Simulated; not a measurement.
# Mg8Ir2, PBE: a self-consistent calculation at fixed positions

Program: an electronic-structure code (development build), plane waves with its own PAW datasets. The cell is a known structure type with other elements put in, then strained and with its atoms displaced. It was generated, and needn't be a real material.

## Input

Lengths are in Å, energies in eV and positions fractional. Keys for the starting density, mixing and convergence are left out.

```yaml
crystal:
  lattice:
    - [-3.825005, 3.820003, 3.606906]
    - [3.805541, -3.777188, 3.539149]
    - [3.804056, 3.756239, -3.560325]
  atoms:
    - { symbol: Mg, position: [0.235802, 0.917694, 0.308268] }
    - { symbol: Mg, position: [0.690635, 0.882662, 0.199402] }
    - { symbol: Mg, position: [0.616709, 0.924357, 0.695785] }
    - { symbol: Mg, position: [0.690899, 0.503496, 0.810538] }
    - { symbol: Mg, position: [0.511818, 0.322071, 0.20441] }
    - { symbol: Mg, position: [0.052487, 0.75796, 0.695851] }
    - { symbol: Mg, position: [0.128488, 0.313625, 0.804097] }
    - { symbol: Mg, position: [0.06618, 0.391117, 0.307056] }
    - { symbol: Ir, position: [0.017286, 0.99862, 0.003239] }
    - { symbol: Ir, position: [0.740598, 0.243888, 0.487182] }
kpoints:
  mp_grid: { grid: [4, 4, 4], shift: [0.0, 0.0, 0.5] }
magnetization:
  spin_polarized: false
scf:
  occupations: { method: fermi_dirac }
  lower_state_search: "off"
hamiltonian:
  pseudopotentials: { kind: paw }
  xc: pbe
basis:
  ecutwfc: 420
```

## Result

- Free energy: -39260.8025 eV per cell, -3926.0803 eV per atom (its zero depends on the PAW datasets)
- Energy extrapolated to zero smearing: -39260.7383 eV per cell
- Valence electrons: 114
- k-points at the start of the run: 32
- Spin: not polarised

Electrons near each atom are the smooth valence density's integral over a sphere (radii in Å: Mg 1.40, Ir 1.40). The spheres may overlap, only waves up to 11 Å⁻¹ are summed, and the values aren't ionic charges.

| Atom | Electrons |
|---|---|
| Mg 1 | 9.21 |
| Mg 2 | 9.23 |
| Mg 3 | 9.08 |
| Mg 4 | 9.18 |
| Mg 5 | 9.32 |
| Mg 6 | 9.37 |
| Mg 7 | 9.11 |
| Mg 8 | 9.09 |
| Ir 9 | 16.32 |
| Ir 10 | 16.31 |

Long-wave Fourier components of the smooth valence density, as its integral over the cell times exp(-iG·r), in electrons:

| h k l | d, Å | Re | Im |
|---|---|---|---|
| 1 -1 0 | 5.383 | -0.05 | -2.41 |
| 0 0 1 | 5.354 | -0.63 | -1.66 |
| 1 0 0 | 5.230 | 14.9 | 14.2 |
| 1 0 -1 | 5.223 | 15.2 | -16.2 |
| 0 1 0 | 5.195 | 14.4 | -12.5 |
| 0 1 -1 | 5.167 | 16.1 | 14.7 |
| 1 -1 -1 | 3.805 | 32.4 | -3.86 |
| 1 -1 1 | 3.788 | 32.2 | 1.67 |
| 1 1 -1 | 3.573 | -2.45 | 1.14 |
| 2 -1 -1 | 3.088 | -4.14 | -6.83 |
| 2 -1 0 | 3.085 | -0.46 | -1.32 |
| 1 0 1 | 3.068 | 0.23 | 0.56 |
| 0 1 1 | 3.065 | -2.65 | -1.14 |
| 1 0 -2 | 3.064 | -0.32 | -2.22 |

This state isn't known to be the ground state.
